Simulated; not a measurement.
# CuSb2Ca2Br2, RPBE: a self-consistent calculation at fixed positions

Program: an electronic-structure code (development build), plane waves with its own PAW datasets. The cell is a known structure type with other elements put in, at an estimated volume. It was generated, and needn't be a real material.

## Input

Lengths are in Å, energies in eV and positions fractional. Keys for the starting density, mixing and convergence are left out.

```yaml
crystal:
  lattice:
    - [0.0, 4.186851, 0.0]
    - [4.186851, 0.0, 0.0]
    - [2.093425, 2.093425, -9.326683]
  atoms:
    - { symbol: Cu, position: [0.0, 0.0, 0.0] }
    - { symbol: Sb, position: [0.5, 0.0, 0.0] }
    - { symbol: Sb, position: [0.0, 0.5, 0.0] }
    - { symbol: Ca, position: [0.4097, 0.4097, 0.1806] }
    - { symbol: Ca, position: [0.5903, 0.5903, 0.8194] }
    - { symbol: Br, position: [0.1707, 0.1707, 0.6586] }
    - { symbol: Br, position: [0.8293, 0.8293, 0.3414] }
kpoints:
  mp_grid: { grid: [5, 5, 2], shift: [0.5, 0.5, 0.0] }
magnetization:
  spin_polarized: false
scf:
  occupations: { method: fermi_dirac, width: 0.0171 }
  lower_state_search: "off"
hamiltonian:
  pseudopotentials: { kind: paw }
  xc: rpbe
basis:
  ecutwfc: 420
```

## Result

- Free energy: -28832.8019 eV per cell, -4118.9717 eV per atom (its zero depends on the PAW datasets)
- Energy extrapolated to zero smearing: -28832.8009 eV per cell
- Valence electrons: 83
- k-points at the start of the run: 18
- Spin: not polarised

Electrons near each atom are the smooth valence density's integral over a sphere (radii in Å: Cu 1.40, Sb 1.40, Ca 1.40, Br 1.40). The spheres may overlap, only waves up to 11 Å⁻¹ are summed, and the values aren't ionic charges.

| Atom | Electrons |
|---|---|
| Cu 1 | 20.43 |
| Sb 2 | 14.23 |
| Sb 3 | 14.23 |
| Ca 4 | 8.82 |
| Ca 5 | 8.82 |
| Br 6 | 6.06 |
| Br 7 | 6.06 |

Long-wave Fourier components of the smooth valence density, as its integral over the cell times exp(-iG·r), in electrons:

| h k l | d, Å | Re | Im |
|---|---|---|---|
| 0 0 1 | 9.327 | 47.2 | 0.00 |
| 0 0 2 | 4.663 | 26.7 | 0.00 |
| 0 1 0 | 4.085 | 8.68 | 0.00 |
| 0 1 1 | 4.085 | 8.68 | 0.00 |
| 1 0 1 | 4.085 | 8.68 | 0.00 |
| 1 0 0 | 4.085 | 8.68 | 0.00 |
| 0 1 2 | 3.473 | 9.56 | 0.00 |
| 0 1 -1 | 3.473 | 9.56 | 0.00 |
| 1 0 2 | 3.473 | 9.56 | 0.00 |
| 1 0 -1 | 3.473 | 9.56 | 0.00 |
| 0 0 3 | 3.109 | 27.7 | 0.00 |
| 1 1 1 | 2.961 | 13.4 | 0.00 |
| 1 -1 0 | 2.961 | 13.4 | 0.00 |
| 1 1 0 | 2.822 | -1.00 | 0.00 |

This state isn't known to be the ground state.
